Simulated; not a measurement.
# Se4, revPBE: a self-consistent calculation at fixed positions

Program: an electronic-structure code (development build), plane waves with its own PAW datasets. The cell is a known structure type with other elements put in, at an estimated volume. It was generated, and needn't be a real material.

## Input

Lengths are in Å, energies in eV and positions fractional. Keys for the starting density, mixing and convergence are left out.

```yaml
crystal:
  lattice:
    - [-3.034487, 0.0, 1.999334]
    - [0.0, -8.175445, 0.0]
    - [3.034487, 0.0, 1.999334]
  atoms:
    - { symbol: Se, position: [0.1493, 0.8844, 0.1493] }
    - { symbol: Se, position: [0.6493, 0.6156, 0.6493] }
    - { symbol: Se, position: [0.8507, 0.1156, 0.8507] }
    - { symbol: Se, position: [0.3507, 0.3844, 0.3507] }
kpoints:
  mp_grid: { grid: [5, 3, 5], shift: [0.0, 0.5, 0.0] }
magnetization:
  spin_polarized: false
scf:
  occupations: { method: fermi_dirac }
  lower_state_search: "off"
hamiltonian:
  pseudopotentials: { kind: paw }
  xc: revpbe
basis:
  ecutwfc: 420
```

## Result

- Free energy: -21891.5891 eV per cell, -5472.8973 eV per atom (its zero depends on the PAW datasets)
- Energy extrapolated to zero smearing: -21891.5366 eV per cell
- Valence electrons: 64
- k-points at the start of the run: 18
- Spin: not polarised

Electrons near each atom are the smooth valence density's integral over a sphere (radii in Å: Se 1.40). The spheres may overlap, only waves up to 11 Å⁻¹ are summed, and the values aren't ionic charges.

| Atom | Electrons |
|---|---|
| Se 1 | 14.89 |
| Se 2 | 14.89 |
| Se 3 | 14.89 |
| Se 4 | 14.89 |

Long-wave Fourier components of the smooth valence density, as its integral over the cell times exp(-iG·r), in electrons:

| h k l | d, Å | Re | Im |
|---|---|---|---|
| 0 2 0 | 4.088 | 6.03 | 0.00 |
| 0 1 1 | 3.091 | 19.5 | 0.00 |
| 0 1 -1 | 3.091 | 19.5 | 0.00 |
| 1 1 0 | 3.091 | 19.5 | 0.00 |
| 1 -1 0 | 3.091 | 19.5 | 0.00 |
| 1 0 -1 | 3.034 | 43.4 | 0.00 |
| 0 2 1 | 2.586 | 31.2 | 0.00 |
| 0 2 -1 | 2.586 | -31.2 | 0.00 |
| 1 2 0 | 2.586 | 31.2 | 0.00 |
| 1 -2 0 | 2.586 | -31.2 | 0.00 |
| 1 2 -1 | 2.437 | 4.48 | 0.00 |
| 1 -2 -1 | 2.437 | 4.48 | 0.00 |
| 0 3 1 | 2.111 | -11.1 | 0.00 |
| 0 3 -1 | 2.111 | -11.1 | 0.00 |

This state isn't known to be the ground state.
